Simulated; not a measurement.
# SbGd, r2SCAN: a self-consistent calculation at fixed positions

Program: an electronic-structure code (development build), plane waves with its own PAW datasets. The cell is a known structure type with other elements put in, at an estimated volume. It was generated, and needn't be a real material.

## Input

Lengths are in Å, energies in eV and positions fractional. Keys for the starting density, mixing and convergence are left out.

```yaml
crystal:
  lattice:
    - [0.0, 3.167186, 3.167186]
    - [3.167186, 0.0, 3.167186]
    - [3.167186, 3.167186, 0.0]
  atoms:
    - { symbol: Sb, position: [0.0, 0.0, 0.0] }
    - { symbol: Gd, position: [0.5, 0.5, 0.5] }
kpoints:
  mp_grid: { grid: [5, 5, 5], shift: [0.0, 0.0, 0.0] }
magnetization:
  spin_polarized: false
scf:
  occupations: { method: fermi_dirac }
  lower_state_search: "off"
hamiltonian:
  pseudopotentials: { kind: paw }
  xc: r2scan
basis:
  ecutwfc: 500
```

## Result

- Free energy: -15839.2562 eV per cell, -7919.6281 eV per atom (its zero depends on the PAW datasets)
- Energy extrapolated to zero smearing: -15839.1279 eV per cell
- Valence electrons: 33
- k-points at the start of the run: 10
- Spin: not polarised

Electrons near each atom are the smooth valence density's integral over a sphere (radii in Å: Sb 1.40, Gd 1.40). The spheres may overlap, only waves up to 11 Å⁻¹ are summed, and the values aren't ionic charges.

| Atom | Electrons |
|---|---|
| Sb 1 | 13.28 |
| Gd 2 | 15.73 |

Long-wave Fourier components of the smooth valence density, as its integral over the cell times exp(-iG·r), in electrons:

| h k l | d, Å | Re | Im |
|---|---|---|---|
| 1 1 1 | 3.657 | -1.72 | 0.00 |
| 0 0 1 | 3.657 | -1.72 | 0.00 |
| 0 1 0 | 3.657 | -1.72 | 0.00 |
| 1 0 0 | 3.657 | -1.72 | 0.00 |
| 0 1 1 | 3.167 | 20.3 | 0.00 |
| 1 0 1 | 3.167 | 20.3 | 0.00 |
| 1 1 0 | 3.167 | 20.3 | 0.00 |
| 1 1 2 | 2.240 | 14.4 | 0.00 |
| 1 2 1 | 2.240 | 14.4 | 0.00 |
| 1 -1 0 | 2.240 | 14.4 | 0.00 |
| 2 1 1 | 2.240 | 14.4 | 0.00 |
| 0 1 -1 | 2.240 | 14.4 | 0.00 |
| 1 0 -1 | 2.240 | 14.4 | 0.00 |
| 0 1 2 | 1.910 | -0.72 | 0.00 |

A later search on this cell and these settings reached a state 323 meV per atom lower, so the state above isn't the ground state.
